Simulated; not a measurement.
# Cu2C2F6, PBE +U: a self-consistent calculation at fixed positions

Program: an electronic-structure code (development build), plane waves with its own PAW datasets. The cell is a known structure type with other elements put in, at an estimated volume. It was generated, and needn't be a real material.

## Input

Lengths are in Å, energies in eV and positions fractional. Keys for the starting density, mixing and convergence are left out.

```yaml
crystal:
  lattice:
    - [4.814366, 0.0, 0.0]
    - [-2.407183, 4.16937, 0.0]
    - [-2.407183, 1.38979, 5.182241]
  atoms:
    - { symbol: Cu, position: [0.0, 0.0, 0.0], spin: 1.0 }
    - { symbol: Cu, position: [0.5, 0.5, 0.5], spin: 1.0 }
    - { symbol: C, position: [0.25, 0.75, 0.75], spin: 0.0 }
    - { symbol: C, position: [0.75, 0.25, 0.25], spin: 0.0 }
    - { symbol: F, position: [0.5264, 0.75, 0.75], spin: 0.0 }
    - { symbol: F, position: [0.25, 0.0264, 0.75], spin: 0.0 }
    - { symbol: F, position: [0.9736, 0.4736, 0.75], spin: 0.0 }
    - { symbol: F, position: [0.4736, 0.25, 0.25], spin: 0.0 }
    - { symbol: F, position: [0.75, 0.9736, 0.25], spin: 0.0 }
    - { symbol: F, position: [0.0264, 0.5264, 0.25], spin: 0.0 }
kpoints:
  mp_grid: { grid: [5, 5, 4], shift: [0.5, 0.5, 0.5] }
magnetization:
  spin_polarized: true
scf:
  occupations: { method: cold, width: 0.1708 }
hamiltonian:
  pseudopotentials: { kind: paw }
  xc: pbe
  hubbard:
    projectors: all-electron-ortho-atomic
    sites: [{ species: Cu, l: d, u_eff: 1.91 }]
    double_counting: amf
basis:
  ecutwfc: 420
```

## Result

- Free energy: -18582.5820 eV per cell, -1858.2582 eV per atom (its zero depends on the PAW datasets)
- Energy extrapolated to zero smearing: -18582.5727 eV per cell
- Valence electrons: 88
- k-points at the start of the run: 30
- Spin: collinear
- Total spin moment of the cell: about 1.7 μB

Electrons near each atom are the smooth valence density's integral over a sphere (radii in Å: Cu 1.40, C 1.06, F 0.96). The spheres may overlap, only waves up to 11 Å⁻¹ are summed, and the values aren't ionic charges. The spin moments are the program's own, from other spheres that don't overlap.

| Atom | Electrons | Spin moment, μB |
|---|---|---|
| Cu 1 | 18.43 | 0.02 |
| Cu 2 | 18.43 | 0.02 |
| C 3 | 5.61 | 0.25 |
| C 4 | 5.61 | 0.25 |
| F 5 | 6.88 | 0.05 |
| F 6 | 6.88 | 0.05 |
| F 7 | 6.88 | 0.05 |
| F 8 | 6.88 | 0.05 |
| F 9 | 6.88 | 0.05 |
| F 10 | 6.88 | 0.05 |

Long-wave Fourier components of the smooth valence density, as its integral over the cell times exp(-iG·r), in electrons:

| h k l | d, Å | Re | Im |
|---|---|---|---|
| 0 1 1 | 3.674 | 18.7 | 0.00 |
| 1 0 -1 | 3.674 | 18.7 | 0.00 |
| 1 -1 0 | 3.674 | 18.7 | 0.00 |
| 1 -1 -2 | 2.843 | 39.3 | 0.00 |
| 0 1 -1 | 2.843 | 39.3 | 0.00 |
| 1 0 1 | 2.843 | 39.3 | 0.00 |
| 0 0 2 | 2.591 | -5.08 | 0.00 |
| 1 1 0 | 2.407 | 17.7 | 0.00 |
| 1 -2 -1 | 2.407 | 17.7 | 0.00 |
| 2 -1 -1 | 2.407 | 17.7 | 0.00 |
| 1 -2 -2 | 2.183 | -19.8 | 0.00 |
| 1 1 1 | 2.183 | 19.8 | 0.00 |
| 1 1 -1 | 2.183 | -19.8 | 0.00 |
| 1 -2 0 | 2.183 | 19.8 | 0.00 |

This state isn't known to be the ground state.
